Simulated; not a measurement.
# PBO4, a composed functional: a self-consistent calculation at fixed positions

Program: an electronic-structure code (development build), plane waves with its own PAW datasets. The cell is a known structure type with other elements put in, at an estimated volume, with no exact symmetry. It was generated, and needn't be a real material.

## Input

Lengths are in Å, energies in eV and positions fractional. Keys for the starting density, mixing and convergence are left out.

```yaml
crystal:
  lattice:
    - [0.07987162, 4.22740535, -0.01800842]
    - [4.23436666, 0.07987162, -0.02308912]
    - [2.17481413, 2.16744029, -3.29141524]
  atoms:
    - { symbol: P, position: [0.002732, 0.011353, 0.982636] }
    - { symbol: B, position: [0.763192, 0.259063, 0.500702] }
    - { symbol: O, position: [0.388628, 0.282551, 0.743489] }
    - { symbol: O, position: [0.703297, 0.120556, 0.266947] }
    - { symbol: O, position: [0.858948, 0.000576, 0.728701] }
    - { symbol: O, position: [0.022701, 0.607776, 0.260814] }
kpoints:
  mp_grid: { grid: [5, 5, 6], shift: [0.0, 0.0, 0.5] }
magnetization:
  spin_polarized: false
scf:
  occupations: { method: fermi_dirac }
  lower_state_search: "off"
hamiltonian:
  pseudopotentials: { kind: paw }
  xc: { exchange: slater, correlation: lyp }
basis:
  ecutwfc: 420
```

## Result

- Free energy: -3053.6471 eV per cell, -508.9412 eV per atom (its zero depends on the PAW datasets)
- Energy extrapolated to zero smearing: -3053.6471 eV per cell
- Valence electrons: 32
- k-points at the start of the run: 75
- Spin: not polarised

Electrons near each atom are the smooth valence density's integral over a sphere (radii in Å: P 1.39, B 1.15, O 0.95). The spheres may overlap, only waves up to 11 Å⁻¹ are summed, and the values aren't ionic charges.

| Atom | Electrons |
|---|---|
| P 1 | 9.49 |
| B 2 | 5.89 |
| O 3 | 6.02 |
| O 4 | 5.93 |
| O 5 | 6.12 |
| O 6 | 6.02 |

Long-wave Fourier components of the smooth valence density, as its integral over the cell times exp(-iG·r), in electrons:

| h k l | d, Å | Re | Im |
|---|---|---|---|
| 0 1 1 | 3.571 | 5.88 | 5.92 |
| 1 0 1 | 3.562 | 4.78 | -6.15 |
| 0 1 0 | 3.536 | 5.52 | -6.63 |
| 1 0 0 | 3.536 | 4.86 | 5.96 |
| 0 0 1 | 3.271 | -1.14 | 0.17 |
| 1 1 1 | 3.048 | -0.02 | 0.67 |
| 1 -1 0 | 2.935 | -1.04 | 0.79 |
| 1 1 2 | 2.245 | 1.62 | -11.9 |
| 1 1 0 | 2.215 | 0.97 | 11.2 |
| 1 -1 -1 | 2.186 | 1.89 | -11.1 |
| 1 -1 1 | 2.183 | 0.66 | 10.4 |
| 0 2 1 | 2.116 | -6.92 | -0.24 |
| 2 0 1 | 2.112 | -7.87 | -0.94 |
| 0 1 2 | 1.947 | -1.94 | 2.04 |

This state isn't known to be the ground state.
